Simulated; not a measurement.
# Fe2Cr4S8, a composed functional: a self-consistent calculation at fixed positions

Program: an electronic-structure code (development build), plane waves with its own PAW datasets. The cell is strained, with displaced atoms. It was generated, and needn't be a real material.

## Input

Lengths are in Å, energies in eV and positions fractional. Keys for the starting density, mixing and convergence are left out.

```yaml
crystal:
  lattice:
    - [0.124908, 5.007933, 5.08424]
    - [5.127425, 0.075219, 5.133929]
    - [5.164163, 5.094359, 0.038482]
  atoms:
    - { symbol: Fe, position: [0.982899, 0.01425, 0.999412] }
    - { symbol: Fe, position: [0.255395, 0.242004, 0.243308] }
    - { symbol: Cr, position: [0.637802, 0.618312, 0.623616] }
    - { symbol: Cr, position: [0.11706, 0.624209, 0.631881] }
    - { symbol: Cr, position: [0.617953, 0.640962, 0.119538] }
    - { symbol: Cr, position: [0.633697, 0.127258, 0.616001] }
    - { symbol: S, position: [0.394893, 0.368065, 0.379753] }
    - { symbol: S, position: [0.396377, 0.862701, 0.877988] }
    - { symbol: S, position: [0.395172, 0.370376, 0.848991] }
    - { symbol: S, position: [0.850085, 0.409426, 0.861899] }
    - { symbol: S, position: [0.846794, 0.377924, 0.386753] }
    - { symbol: S, position: [0.860531, 0.8789, 0.860291] }
    - { symbol: S, position: [0.3813, 0.84612, 0.385122] }
    - { symbol: S, position: [0.872185, 0.856729, 0.406925] }
kpoints:
  mp_grid: { grid: [3, 3, 3], shift: [0.5, 0.0, 0.5] }
magnetization:
  spin_polarized: false
scf:
  occupations: { method: fermi_dirac, width: 0.0321 }
  lower_state_search: "off"
hamiltonian:
  pseudopotentials: { kind: paw }
  xc: { exchange: r2scan, correlation: pbesol }
basis:
  ecutwfc: 500
```

## Result

- Free energy: -29795.3594 eV per cell, -2128.2400 eV per atom (its zero depends on the PAW datasets)
- Energy extrapolated to zero smearing: -29795.3124 eV per cell
- Valence electrons: 136
- k-points at the start of the run: 14
- Spin: not polarised

Electrons near each atom are the smooth valence density's integral over a sphere (radii in Å: Fe 1.40, Cr 1.40, S 1.32). The spheres may overlap, only waves up to 11 Å⁻¹ are summed, and the values aren't ionic charges.

| Atom | Electrons |
|---|---|
| Fe 1 | 15.45 |
| Fe 2 | 15.50 |
| Cr 3 | 13.32 |
| Cr 4 | 13.22 |
| Cr 5 | 13.28 |
| Cr 6 | 13.37 |
| S 7 | 5.38 |
| S 8 | 5.40 |
| S 9 | 5.42 |
| S 10 | 5.50 |
| S 11 | 5.44 |
| S 12 | 5.44 |
| S 13 | 5.43 |
| S 14 | 5.45 |

Long-wave Fourier components of the smooth valence density, as its integral over the cell times exp(-iG·r), in electrons:

| h k l | d, Å | Re | Im |
|---|---|---|---|
| 1 1 1 | 5.936 | -5.91 | -4.98 |
| 0 0 1 | 5.878 | -4.67 | 5.56 |
| 0 1 0 | 5.819 | -3.67 | 3.74 |
| 1 0 0 | 5.744 | -5.27 | 8.59 |
| 1 1 0 | 5.089 | -0.22 | -0.02 |
| 0 1 1 | 5.081 | 0.63 | -2.31 |
| 1 0 1 | 5.012 | -3.53 | 1.30 |
| 1 2 1 | 3.627 | 24.9 | -0.14 |
| 1 1 2 | 3.627 | 25.1 | 1.70 |
| 0 1 -1 | 3.576 | 25.1 | 1.89 |
| 2 1 1 | 3.566 | 25.0 | 2.08 |
| 1 0 -1 | 3.565 | 24.8 | -3.05 |
| 1 -1 0 | 3.512 | 24.4 | 0.07 |
| 1 2 2 | 3.102 | 25.9 | -25.0 |

This state isn't known to be the ground state.
